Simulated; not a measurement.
# Rh3BTm, r2SCAN: a self-consistent calculation at fixed positions

Program: an electronic-structure code (development build), plane waves with its own PAW datasets. The cell is a known structure type with other elements put in, at an estimated volume. It was generated, and needn't be a real material.

## Input

Lengths are in Å, energies in eV and positions fractional. Keys for the starting density, mixing and convergence are left out.

```yaml
crystal:
  lattice:
    - [4.14823815, 0.0, 0.0]
    - [0.0, 4.14823815, 0.0]
    - [0.0, 0.0, 4.14823815]
  atoms:
    - { symbol: Rh, position: [0.0, 0.5, 0.5] }
    - { symbol: Rh, position: [0.5, 0.0, 0.5] }
    - { symbol: Rh, position: [0.5, 0.5, 0.0] }
    - { symbol: B, position: [0.5, 0.5, 0.5] }
    - { symbol: Tm, position: [0.0, 0.0, 0.0] }
kpoints:
  mp_grid: { grid: [4, 4, 4], shift: [0.0, 0.0, 0.0] }
magnetization:
  spin_polarized: true
  magnetic_field: -2.36
scf:
  occupations: { method: fermi_dirac }
hamiltonian:
  pseudopotentials: { kind: paw }
  xc: r2scan
basis:
  ecutwfc: 500
```

## Result

- Free energy: -32329.2131 eV per cell, -6465.8426 eV per atom (its zero depends on the PAW datasets)
- Energy extrapolated to zero smearing: -32329.1591 eV per cell
- Valence electrons: 77
- k-points at the start of the run: 36 (the crystal's symmetry wasn't imposed)
- Spin: collinear
- Total spin moment of the cell: about -1.9 μB

Electrons near each atom are the smooth valence density's integral over a sphere (radii in Å: Rh 1.40, B 1.15, Tm 1.40). The spheres may overlap, only waves up to 11 Å⁻¹ are summed, and the values aren't ionic charges. The spin moments are the program's own, from other spheres that don't overlap.

| Atom | Electrons | Spin moment, μB |
|---|---|---|
| Rh 1 | 16.57 | -0.02 |
| Rh 2 | 16.57 | -0.03 |
| Rh 3 | 16.57 | -0.03 |
| B 4 | 3.51 | 0.00 |
| Tm 5 | 20.84 | -1.84 |

Long-wave Fourier components of the smooth valence density, as its integral over the cell times exp(-iG·r), in electrons:

| h k l | d, Å | Re | Im |
|---|---|---|---|
| 0 0 1 | 4.148 | 3.11 | 0.00 |
| 0 1 0 | 4.148 | 3.11 | 0.00 |
| 1 0 0 | 4.148 | 3.11 | 0.00 |
| 0 1 1 | 2.933 | 6.16 | 0.00 |
| 0 1 -1 | 2.933 | 6.17 | 0.00 |
| 1 0 1 | 2.933 | 6.17 | 0.00 |
| 1 0 -1 | 2.933 | 6.17 | 0.00 |
| 1 1 0 | 2.933 | 6.17 | 0.00 |
| 1 -1 0 | 2.933 | 6.17 | 0.00 |
| 1 1 1 | 2.395 | 38.1 | 0.00 |
| 1 1 -1 | 2.395 | 38.1 | 0.00 |
| 1 -1 1 | 2.395 | 38.1 | 0.00 |
| 1 -1 -1 | 2.395 | 38.1 | 0.00 |
| 0 0 2 | 2.074 | 33.5 | 0.00 |

This state isn't known to be the ground state. An open f shell has many self-consistent states, and a run often ends in a higher one.
